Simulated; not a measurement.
# Pb2Se2O6, PBEsol: a self-consistent calculation at fixed positions

Program: an electronic-structure code (development build), plane waves with its own PAW datasets. The cell matches entry 9009423 of the Crystallography Open Database, at 0.995 times its volume per atom.

## Input

Lengths are in Å, energies in eV and positions fractional. Keys for the starting density, mixing and convergence are left out.

```yaml
crystal:
  lattice:
    - [4.53656094, 0.0, 0.0]
    - [0.0, 5.50503688, 0.0]
    - [-1.88640142, 0.0, 6.34926834]
  atoms:
    - { symbol: Pb, position: [0.6386, 0.25, 0.3011] }
    - { symbol: Pb, position: [0.3614, 0.75, 0.6989] }
    - { symbol: Se, position: [0.0847, 0.75, 0.1634] }
    - { symbol: Se, position: [0.9153, 0.25, 0.8366] }
    - { symbol: O, position: [0.704, 0.75, 0.124] }
    - { symbol: O, position: [0.296, 0.25, 0.876] }
    - { symbol: O, position: [0.199, 0.512, 0.338] }
    - { symbol: O, position: [0.801, 0.012, 0.662] }
    - { symbol: O, position: [0.801, 0.488, 0.662] }
    - { symbol: O, position: [0.199, 0.988, 0.338] }
kpoints:
  mp_grid: { grid: [4, 3, 3], shift: [0.0, 0.0, 0.0] }
magnetization:
  spin_polarized: false
scf:
  occupations: { method: fermi_dirac }
  lower_state_search: "off"
hamiltonian:
  pseudopotentials: { kind: paw }
  xc: pbesol
basis:
  ecutwfc: 420
```

## Result

- Free energy: -37718.6646 eV per cell, -3771.8665 eV per atom (its zero depends on the PAW datasets)
- Energy extrapolated to zero smearing: -37718.6646 eV per cell
- Valence electrons: 96
- k-points at the start of the run: 14
- Spin: not polarised

Electrons near each atom are the smooth valence density's integral over a sphere (radii in Å: Pb 1.40, Se 1.40, O 0.95). The spheres may overlap, only waves up to 11 Å⁻¹ are summed, and the values aren't ionic charges.

| Atom | Electrons |
|---|---|
| Pb 1 | 11.75 |
| Pb 2 | 11.75 |
| Se 3 | 16.78 |
| Se 4 | 16.78 |
| O 5 | 5.72 |
| O 6 | 5.72 |
| O 7 | 5.69 |
| O 8 | 5.69 |
| O 9 | 5.69 |
| O 10 | 5.69 |

Long-wave Fourier components of the smooth valence density, as its integral over the cell times exp(-iG·r), in electrons:

| h k l | d, Å | Re | Im |
|---|---|---|---|
| 0 0 1 | 6.349 | 3.53 | 0.00 |
| 1 0 0 | 4.349 | 12.8 | 0.00 |
| 1 0 -1 | 4.186 | 16.1 | 0.00 |
| 0 1 1 | 4.159 | 11.7 | 0.00 |
| 0 1 -1 | 4.159 | -11.7 | 0.00 |
| 1 1 0 | 3.412 | 16.6 | 0.00 |
| 1 -1 0 | 3.412 | -16.6 | 0.00 |
| 1 1 -1 | 3.332 | -30.2 | 0.00 |
| 1 -1 -1 | 3.332 | 30.2 | 0.00 |
| 1 0 1 | 3.189 | 1.26 | 0.00 |
| 0 0 2 | 3.175 | -30.8 | 0.00 |
| 1 0 -2 | 3.004 | -10.5 | 0.00 |
| 1 1 1 | 2.760 | 17.4 | 0.00 |
| 1 -1 1 | 2.760 | -17.4 | 0.00 |

This state isn't known to be the ground state.
